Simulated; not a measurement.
# Br4Sc2K2, PBE0: a self-consistent calculation at fixed positions

Program: an electronic-structure code (development build), plane waves with its own PAW datasets. The cell is a known structure type with other elements put in, then strained and with its atoms displaced. It was generated, and needn't be a real material.

## Input

Lengths are in Å, energies in eV and positions fractional. Keys for the starting density, mixing and convergence are left out.

```yaml
crystal:
  lattice:
    - [3.578372, 0.056427, -0.045151]
    - [-1.740319, 3.135868, 0.1169]
    - [-0.177577, 0.428361, 14.512832]
  atoms:
    - { symbol: Br, position: [0.330174, 0.656929, 0.08992] }
    - { symbol: Br, position: [0.665649, 0.337394, 0.584242] }
    - { symbol: Br, position: [0.338961, 0.661101, 0.417641] }
    - { symbol: Br, position: [0.680212, 0.337075, 0.916996] }
    - { symbol: Sc, position: [0.009466, 0.010982, 0.999373] }
    - { symbol: Sc, position: [0.00781, 0.982955, 0.499668] }
    - { symbol: K, position: [0.652958, 0.320518, 0.248192] }
    - { symbol: K, position: [0.328115, 0.656168, 0.751723] }
kpoints:
  mp_grid: { grid: [3, 3, 1], shift: [0, 0, 0] }
magnetization:
  spin_polarized: false
scf:
  occupations: { method: methfessel_paxton, width: 0.0496 }
hamiltonian:
  pseudopotentials: { kind: paw }
  xc: pbe0
basis:
  ecutwfc: 420
```

## Result

The hybrid ran on the mesh above. Its free energy and density were then corrected to a 6×6×2 mesh, by adding the change that a PBE run showed between the two meshes.

- Free energy: -18492.8239 eV per cell, -2311.6030 eV per atom (its zero depends on the PAW datasets)
- Valence electrons: 68
- k-points at the start of the run: 5
- Spin: not polarised

Electrons near each atom are the smooth valence density's integral over a sphere (radii in Å: Br 1.40, Sc 1.40, K 1.40). The spheres may overlap, only waves up to 11 Å⁻¹ are summed, and the values aren't ionic charges.

| Atom | Electrons |
|---|---|
| Br 1 | 6.47 |
| Br 2 | 6.52 |
| Br 3 | 6.53 |
| Br 4 | 6.54 |
| Sc 5 | 10.41 |
| Sc 6 | 10.47 |
| K 7 | 7.93 |
| K 8 | 7.92 |

Long-wave Fourier components of the smooth valence density, as its integral over the cell times exp(-iG·r), in electrons:

| h k l | d, Å | Re | Im |
|---|---|---|---|
| 0 0 1 | 14.490 | 0.05 | -0.16 |
| 0 0 2 | 7.245 | 15.5 | -0.20 |
| 0 0 3 | 4.830 | -1.06 | 0.09 |
| 0 0 4 | 3.623 | 18.3 | 0.66 |
| 0 1 0 | 3.159 | 1.56 | -0.20 |
| 1 0 0 | 3.156 | 1.86 | -0.92 |
| 0 1 1 | 3.125 | -3.72 | -1.84 |
| 1 0 1 | 3.088 | 3.64 | 0.75 |
| 1 0 -1 | 3.079 | -3.04 | -0.66 |
| 1 -1 0 | 3.070 | 2.37 | -0.68 |
| 0 1 -1 | 3.049 | 3.62 | -0.76 |
| 1 -1 -1 | 3.035 | 3.42 | 1.10 |
| 1 -1 1 | 2.972 | -3.88 | 1.09 |
| 0 1 2 | 2.961 | 14.6 | 0.67 |

This state isn't known to be the ground state.
